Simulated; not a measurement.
# Ni2C2O6, r2SCAN: a self-consistent calculation at fixed positions

Program: an electronic-structure code (development build), plane waves with its own PAW datasets. The cell is a slab in vacuum. It was generated, and needn't be a real material.

## Input

Lengths are in Å, energies in eV and positions fractional. Keys for the starting density, mixing and convergence are left out.

```yaml
crystal:
  lattice:
    - [4.539088, 0.0, 0.0]
    - [-2.345678, -5.111596, 0.0]
    - [0.0, 0.0, 11.139947]
  atoms:
    - { symbol: Ni, position: [0.252971, 0.852488, 0.224856], spin: 2.0 }
    - { symbol: Ni, position: [0.554546, 0.457992, 0.051027], spin: 2.0 }
    - { symbol: C, position: [0.593135, 0.530276, 0.31156] }
    - { symbol: C, position: [0.9089, 0.144349, 0.136169] }
    - { symbol: O, position: [0.313197, 0.698924, 0.061333] }
    - { symbol: O, position: [0.321298, 0.532281, 0.307588] }
    - { symbol: O, position: [0.764063, 0.599385, 0.210732] }
    - { symbol: O, position: [0.789908, 0.218022, 0.043758] }
    - { symbol: O, position: [0.17799, 0.157801, 0.130628] }
    - { symbol: O, position: [0.728823, 0.076928, 0.235193] }
kpoints:
  mp_grid: { grid: [4, 4, 1], shift: [0.0, 0.0, 0.0] }
magnetization:
  spin_polarized: true
scf:
  occupations: { method: cold, width: 0.034 }
hamiltonian:
  pseudopotentials: { kind: paw }
  xc: r2scan
basis:
  ecutwfc: 500
```

## Result

- Free energy: -15595.9230 eV per cell, -1559.5923 eV per atom (its zero depends on the PAW datasets)
- Energy extrapolated to zero smearing: -15595.9230 eV per cell
- Valence electrons: 80
- k-points at the start of the run: 10
- Spin: collinear
- Total spin moment of the cell: about 4.0 μB

Electrons near each atom are the smooth valence density's integral over a sphere (radii in Å: Ni 1.38, C 1.06, O 0.95). The spheres may overlap, only waves up to 11 Å⁻¹ are summed, and the values aren't ionic charges. The spin moments are the program's own, from other spheres that don't overlap.

| Atom | Electrons | Spin moment, μB |
|---|---|---|
| Ni 1 | 17.24 | 1.60 |
| Ni 2 | 17.20 | 1.60 |
| C 3 | 4.99 | -0.16 |
| C 4 | 6.11 | 0.00 |
| O 5 | 5.37 | 0.94 |
| O 6 | 5.94 | -0.08 |
| O 7 | 5.91 | -0.03 |
| O 8 | 5.93 | 0.09 |
| O 9 | 6.14 | 0.07 |
| O 10 | 5.91 | 0.06 |

Long-wave Fourier components of the smooth valence density, as the integral over the cell of the density times exp(-iG·r), in electrons:

| h k l | d, Å | Re | Im |
|---|---|---|---|
| 0 0 1 | 11.140 | 35.4 | -54.3 |
| 0 0 2 | 5.570 | -11.3 | -27.9 |
| 0 1 0 | 5.112 | -9.42 | 3.63 |
| 0 1 1 | 4.646 | 0.82 | -7.38 |
| 0 1 -1 | 4.646 | -16.1 | -6.25 |
| 1 -1 0 | 4.171 | 0.11 | -5.80 |
| 1 0 0 | 4.125 | -15.3 | -5.74 |
| 1 -1 1 | 3.906 | -0.17 | -1.05 |
| 1 -1 -1 | 3.906 | 8.47 | -8.87 |
| 1 0 1 | 3.869 | -17.9 | 9.39 |
| 1 0 -1 | 3.869 | -0.64 | -2.90 |
| 0 1 2 | 3.766 | -19.8 | -17.7 |
| 0 1 -2 | 3.766 | -11.7 | -14.0 |
| 0 0 3 | 3.713 | 3.08 | 0.12 |

This state isn't known to be the ground state.
